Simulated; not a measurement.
# Ag4O4Ni2, r2SCAN +U: a self-consistent calculation at fixed positions

Program: an electronic-structure code (development build), plane waves with its own PAW datasets. The cell matches entry 1528977 of the Crystallography Open Database, at 0.990 times its volume per atom.

## Input

Lengths are in Å, energies in eV and positions fractional. Keys for the starting density, mixing and convergence are left out.

```yaml
crystal:
  lattice:
    - [2.90498695, 1.67719669, 16.0067183]
    - [-1.45249348, 0.83859835, 8.00335915]
    - [0.0, -1.67719669, 8.00335915]
  atoms:
    - { symbol: Ag, position: [0.10685, 0.2137, 0.2137] }
    - { symbol: Ag, position: [0.60685, 0.2137, 0.2137] }
    - { symbol: Ag, position: [0.39315, 0.7863, 0.7863] }
    - { symbol: Ag, position: [0.89315, 0.7863, 0.7863] }
    - { symbol: O, position: [0.1881, 0.3762, 0.3762] }
    - { symbol: O, position: [0.6881, 0.3762, 0.3762] }
    - { symbol: O, position: [0.3119, 0.6238, 0.6238] }
    - { symbol: O, position: [0.8119, 0.6238, 0.6238] }
    - { symbol: Ni, position: [0.0, 0.0, 0.0], spin: 2.0 }
    - { symbol: Ni, position: [0.5, 0.0, 0.0], spin: 2.0 }
kpoints:
  mp_grid: { grid: [4, 7, 7], shift: [0.0, 0.5, 0.5] }
magnetization:
  spin_polarized: true
scf:
  occupations: { method: fermi_dirac }
hamiltonian:
  pseudopotentials: { kind: paw }
  xc: r2scan
  hubbard:
    projectors: all-electron-ortho-atomic
    sites: [{ species: Ni, l: d, u_eff: 2.39 }]
basis:
  ecutwfc: 500
```

## Result

- Free energy: -44374.7452 eV per cell, -4437.4745 eV per atom (its zero depends on the PAW datasets)
- Energy extrapolated to zero smearing: -44374.6855 eV per cell
- Valence electrons: 136
- k-points at the start of the run: 60
- Spin: collinear
- Total spin moment of the cell: about 2.3 μB

Electrons near each atom are the smooth valence density's integral over a sphere (radii in Å: Ag 1.40, O 0.95, Ni 1.38). The spheres may overlap, only waves up to 11 Å⁻¹ are summed, and the values aren't ionic charges. The spin moments are the program's own, from other spheres that don't overlap.

| Atom | Electrons | Spin moment, μB |
|---|---|---|
| Ag 1 | 18.07 | -0.01 |
| Ag 2 | 18.07 | -0.01 |
| Ag 3 | 18.07 | -0.01 |
| Ag 4 | 18.07 | -0.01 |
| O 5 | 5.68 | -0.10 |
| O 6 | 5.68 | -0.10 |
| O 7 | 5.68 | -0.10 |
| O 8 | 5.68 | -0.10 |
| Ni 9 | 18.27 | 1.28 |
| Ni 10 | 18.27 | 1.28 |

Long-wave Fourier components of the smooth valence density, as its integral over the cell times exp(-iG·r), in electrons:

| h k l | d, Å | Re | Im |
|---|---|---|---|
| 2 1 1 | 8.003 | 5.20 | 0.00 |
| 4 2 2 | 4.002 | 17.4 | 0.00 |
| 6 3 3 | 2.668 | 53.6 | 0.00 |
| 0 0 1 | 2.502 | 23.3 | 0.00 |
| 0 1 0 | 2.502 | 23.3 | 0.00 |
| 2 0 0 | 2.502 | 23.3 | 0.00 |
| 2 1 0 | 2.462 | -14.0 | 0.00 |
| 2 0 1 | 2.462 | -14.0 | 0.00 |
| 0 1 1 | 2.462 | -14.0 | 0.00 |
| 2 1 2 | 2.320 | 33.5 | 0.00 |
| 2 2 1 | 2.320 | 33.5 | 0.00 |
| 4 1 1 | 2.320 | 33.5 | 0.00 |
| 4 2 1 | 2.228 | 67.9 | 0.00 |
| 4 1 2 | 2.228 | 67.9 | 0.00 |

This state isn't known to be the ground state.
